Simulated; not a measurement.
# F6SeRb2Bi, PBE: a self-consistent calculation at fixed positions

Program: an electronic-structure code (development build), plane waves with its own PAW datasets. The cell is a known structure type with other elements put in, then strained and with its atoms displaced. It was generated, and needn't be a real material.

## Input

Lengths are in Å, energies in eV and positions fractional. Keys for the starting density, mixing and convergence are left out.

```yaml
crystal:
  lattice:
    - [-0.104196, 4.63217, 4.876295]
    - [4.712612, -0.027793, 4.799892]
    - [4.672811, 4.515967, 0.012008]
  atoms:
    - { symbol: F, position: [0.77384, 0.226137, 0.224757] }
    - { symbol: F, position: [0.237899, 0.760609, 0.227578] }
    - { symbol: F, position: [0.237567, 0.762671, 0.769229] }
    - { symbol: F, position: [0.752617, 0.229578, 0.747855] }
    - { symbol: F, position: [0.226802, 0.241236, 0.770276] }
    - { symbol: F, position: [0.759401, 0.792479, 0.221605] }
    - { symbol: Se, position: [0.492192, 0.512182, 0.495359] }
    - { symbol: Rb, position: [0.217584, 0.299268, 0.250099] }
    - { symbol: Rb, position: [0.744288, 0.769622, 0.738764] }
    - { symbol: Bi, position: [0.030348, 0.975629, 0.998686] }
kpoints:
  mp_grid: { grid: [3, 4, 4], shift: [0.0, 0.0, 0.0] }
magnetization:
  spin_polarized: false
scf:
  occupations: { method: cold, width: 0.2817 }
  lower_state_search: "off"
hamiltonian:
  pseudopotentials: { kind: paw }
  xc: pbe
basis:
  ecutwfc: 420
```

## Result

- Free energy: -29252.6408 eV per cell, -2925.2641 eV per atom (its zero depends on the PAW datasets)
- Energy extrapolated to zero smearing: -29252.6241 eV per cell
- Valence electrons: 91
- k-points at the start of the run: 26
- Spin: not polarised

Electrons near each atom are the smooth valence density's integral over a sphere (radii in Å: F 0.96, Se 1.40, Rb 1.40, Bi 1.40). The spheres may overlap, only waves up to 11 Å⁻¹ are summed, and the values aren't ionic charges.

| Atom | Electrons |
|---|---|
| F 1 | 6.64 |
| F 2 | 6.72 |
| F 3 | 6.69 |
| F 4 | 6.61 |
| F 5 | 6.65 |
| F 6 | 6.66 |
| Se 7 | 14.51 |
| Rb 8 | 7.43 |
| Rb 9 | 7.42 |
| Bi 10 | 12.88 |

Long-wave Fourier components of the smooth valence density, as its integral over the cell times exp(-iG·r), in electrons:

| h k l | d, Å | Re | Im |
|---|---|---|---|
| 1 0 0 | 5.564 | 2.20 | -2.60 |
| 0 1 0 | 5.447 | 1.36 | 2.84 |
| 1 1 1 | 5.401 | 1.84 | -0.38 |
| 0 0 1 | 5.380 | 1.99 | -0.16 |
| 1 1 0 | 4.831 | 25.2 | 2.01 |
| 0 1 1 | 4.743 | 25.2 | 3.03 |
| 1 0 1 | 4.586 | 24.8 | -3.44 |
| 1 0 -1 | 3.407 | 18.7 | -0.84 |
| 1 2 1 | 3.363 | 18.1 | 0.56 |
| 2 1 1 | 3.357 | 18.3 | -2.96 |
| 1 -1 0 | 3.349 | 17.2 | 4.21 |
| 0 1 -1 | 3.296 | 18.1 | -0.19 |
| 1 1 2 | 3.247 | 18.2 | -3.02 |
| 2 1 0 | 2.929 | -6.36 | -1.95 |

This state isn't known to be the ground state.
